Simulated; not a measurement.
# Pb2Lu, ωPBEh: a self-consistent calculation at fixed positions

Program: an electronic-structure code (development build), plane waves with its own PAW datasets. The cell is a crystal's, with a point defect. It was generated, and needn't be a real material.

## Input

Lengths are in Å, energies in eV and positions fractional. Keys for the starting density, mixing and convergence are left out.

```yaml
crystal:
  lattice:
    - [-0.076864, 3.492447, -0.056415]
    - [3.620879, -0.076864, 0.072171]
    - [1.644261, 1.807649, -6.485828]
  atoms:
    - { symbol: Pb, position: [0.045028, 0.991979, 0.004866] }
    - { symbol: Lu, position: [0.306563, 0.353448, 0.358478] }
    - { symbol: Pb, position: [0.567711, 0.642943, 0.719621] }
kpoints:
  mp_grid: { grid: [4, 3, 2], shift: [0, 0, 0] }
magnetization:
  spin_polarized: false
scf:
  occupations: { method: fermi_dirac }
hamiltonian:
  pseudopotentials: { kind: paw }
  xc: wpbeh
basis:
  ecutwfc: 420
```

## Result

The hybrid ran on the mesh above. Its free energy and density were then corrected to a 5×5×3 mesh, by adding the change that a PBE run showed between the two meshes.

- Free energy: -38518.5932 eV per cell, -12839.5311 eV per atom (its zero depends on the PAW datasets)
- Valence electrons: 53
- k-points at the start of the run: 14
- Spin: not polarised

Electrons near each atom are the smooth valence density's integral over a sphere (radii in Å: Pb 1.40, Lu 1.40). The spheres may overlap, only waves up to 11 Å⁻¹ are summed, and the values aren't ionic charges.

| Atom | Electrons |
|---|---|
| Pb 1 | 12.14 |
| Lu 2 | 22.74 |
| Pb 3 | 12.14 |

Long-wave Fourier components of the smooth valence density, as its integral over the cell times exp(-iG·r), in electrons:

| h k l | d, Å | Re | Im |
|---|---|---|---|
| 0 0 1 | 6.488 | -4.51 | -6.13 |
| 0 1 0 | 3.519 | -7.98 | -7.54 |
| 0 1 1 | 3.449 | -1.35 | 11.5 |
| 1 0 1 | 3.395 | -3.20 | 4.86 |
| 1 0 0 | 3.344 | -5.88 | -15.8 |
| 0 0 2 | 3.244 | -3.13 | 14.0 |
| 0 1 -1 | 2.829 | 29.7 | 4.34 |
| 1 0 2 | 2.757 | 29.2 | -4.97 |
| 0 1 2 | 2.723 | 27.1 | -10.3 |
| 1 0 -1 | 2.676 | 25.3 | 8.83 |
| 1 -1 0 | 2.566 | 26.2 | 5.28 |
| 1 1 1 | 2.459 | 25.9 | -0.77 |
| 1 -1 1 | 2.427 | -3.76 | -11.3 |
| 1 -1 -1 | 2.346 | -5.19 | 1.17 |

This state isn't known to be the ground state.
